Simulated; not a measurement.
# Ga15N16, r2SCAN: a self-consistent calculation at fixed positions

Program: an electronic-structure code (development build), plane waves with its own PAW datasets. The cell is a slab in vacuum. It was generated, and needn't be a real material.

## Input

Lengths are in Å, energies in eV and positions fractional. Keys for the starting density, mixing and convergence are left out.

```yaml
crystal:
  lattice:
    - [13.04976519, 0.0, 0.0]
    - [-6.52488259, 11.30142816, 0.0]
    - [0.0, 0.0, 12.0]
  atoms:
    - { symbol: Ga, position: [0.0, 0.25, 0.5] }
    - { symbol: Ga, position: [0.0, 0.5, 0.5] }
    - { symbol: Ga, position: [0.0, 0.75, 0.5] }
    - { symbol: Ga, position: [0.25, 0.0, 0.5] }
    - { symbol: Ga, position: [0.25, 0.25, 0.5] }
    - { symbol: Ga, position: [0.25, 0.5, 0.5] }
    - { symbol: Ga, position: [0.25, 0.75, 0.5] }
    - { symbol: Ga, position: [0.5, 0.0, 0.5] }
    - { symbol: Ga, position: [0.5, 0.25, 0.5] }
    - { symbol: Ga, position: [0.5, 0.5, 0.5] }
    - { symbol: Ga, position: [0.5, 0.75, 0.5] }
    - { symbol: Ga, position: [0.75, 0.0, 0.5] }
    - { symbol: Ga, position: [0.75, 0.25, 0.5] }
    - { symbol: Ga, position: [0.75, 0.5, 0.5] }
    - { symbol: Ga, position: [0.75, 0.75, 0.5] }
    - { symbol: "N", position: [0.084908684, 0.169817368, 0.5], spin: 1.0 }
    - { symbol: "N", position: [0.083333333, 0.416666667, 0.5] }
    - { symbol: "N", position: [0.083333333, 0.666666667, 0.5] }
    - { symbol: "N", position: [0.084908684, 0.915091316, 0.5], spin: 1.0 }
    - { symbol: "N", position: [0.333333333, 0.166666667, 0.5] }
    - { symbol: "N", position: [0.333333333, 0.416666667, 0.5] }
    - { symbol: "N", position: [0.333333333, 0.666666667, 0.5] }
    - { symbol: "N", position: [0.333333333, 0.916666667, 0.5] }
    - { symbol: "N", position: [0.583333333, 0.166666667, 0.5] }
    - { symbol: "N", position: [0.583333333, 0.416666667, 0.5] }
    - { symbol: "N", position: [0.583333333, 0.666666667, 0.5] }
    - { symbol: "N", position: [0.583333333, 0.916666667, 0.5] }
    - { symbol: "N", position: [0.833333333, 0.166666667, 0.5] }
    - { symbol: "N", position: [0.833333333, 0.416666667, 0.5] }
    - { symbol: "N", position: [0.833333333, 0.666666667, 0.5] }
    - { symbol: "N", position: [0.830182632, 0.915091316, 0.5], spin: 1.0 }
kpoints:
  mp_grid: { grid: [2, 2, 1], shift: [0.0, 0.0, 0.0] }
magnetization:
  spin_polarized: true
scf:
  occupations: { method: fermi_dirac, width: 0.0131 }
hamiltonian:
  pseudopotentials: { kind: paw }
  xc: r2scan
basis:
  ecutwfc: 500
```

## Result

- Free energy: -63008.0870 eV per cell, -2032.5189 eV per atom (its zero depends on the PAW datasets)
- Energy extrapolated to zero smearing: -63008.0870 eV per cell
- Valence electrons: 275
- k-points at the start of the run: 4 (the crystal's symmetry wasn't imposed)
- Spin: collinear

Electrons near each atom are the smooth valence density's integral over a sphere (radii in Å: Ga 1.40, N 1.02). The spheres may overlap, only waves up to 11 Å⁻¹ are summed, and the values aren't ionic charges. The spin moments are the program's own, from other spheres that don't overlap.

| Atom | Electrons | Spin moment, μB |
|---|---|---|
| Ga 1 | 12.75 | 0.00 |
| Ga 2 | 12.71 | 0.00 |
| Ga 3 | 12.72 | 0.01 |
| Ga 4 | 12.72 | 0.01 |
| Ga 5 | 12.75 | 0.00 |
| Ga 6 | 12.71 | 0.00 |
| Ga 7 | 12.71 | 0.00 |
| Ga 8 | 12.71 | 0.00 |
| Ga 9 | 12.72 | 0.00 |
| Ga 10 | 12.71 | 0.00 |
| Ga 11 | 12.71 | 0.00 |
| Ga 12 | 12.72 | 0.01 |
| Ga 13 | 12.72 | 0.00 |
| Ga 14 | 12.72 | 0.00 |
| Ga 15 | 12.72 | 0.01 |
| N 16 | 4.69 | 0.66 |
| N 17 | 4.96 | 0.03 |
| N 18 | 4.96 | 0.04 |
| N 19 | 4.68 | 0.61 |
| N 20 | 4.96 | 0.02 |
| N 21 | 4.96 | 0.03 |
| N 22 | 4.96 | 0.01 |
| N 23 | 4.96 | 0.04 |
| N 24 | 4.97 | 0.00 |
| N 25 | 4.96 | 0.00 |
| N 26 | 4.96 | 0.04 |
| N 27 | 4.96 | 0.04 |
| N 28 | 4.96 | 0.02 |
| N 29 | 4.96 | 0.00 |
| N 30 | 4.97 | -0.01 |
| N 31 | 4.68 | 0.61 |

Long-wave Fourier components of the smooth valence density, as the integral over the cell of the density times exp(-iG·r), in electrons:

| h k l | d, Å | Re | Im |
|---|---|---|---|
| 0 0 1 | 12.000 | -267 | 0.00 |
| 1 0 0 | 11.301 | -12.6 | 0.03 |
| 1 -1 0 | 11.301 | -12.6 | -0.03 |
| 0 1 0 | 11.301 | -12.5 | 0.12 |
| 1 0 1 | 8.227 | 12.2 | -0.01 |
| 1 0 -1 | 8.227 | 12.2 | -0.01 |
| 1 -1 1 | 8.227 | 12.2 | 0.01 |
| 1 -1 -1 | 8.227 | 12.2 | 0.01 |
| 0 1 1 | 8.227 | 12.3 | -0.07 |
| 0 1 -1 | 8.227 | 12.3 | -0.07 |
| 2 -1 0 | 6.525 | -11.9 | 0.00 |
| 1 1 0 | 6.525 | -11.8 | 0.12 |
| 1 -2 0 | 6.525 | -11.8 | -0.12 |
| 0 0 2 | 6.000 | 247 | 0.00 |

This state isn't known to be the ground state.
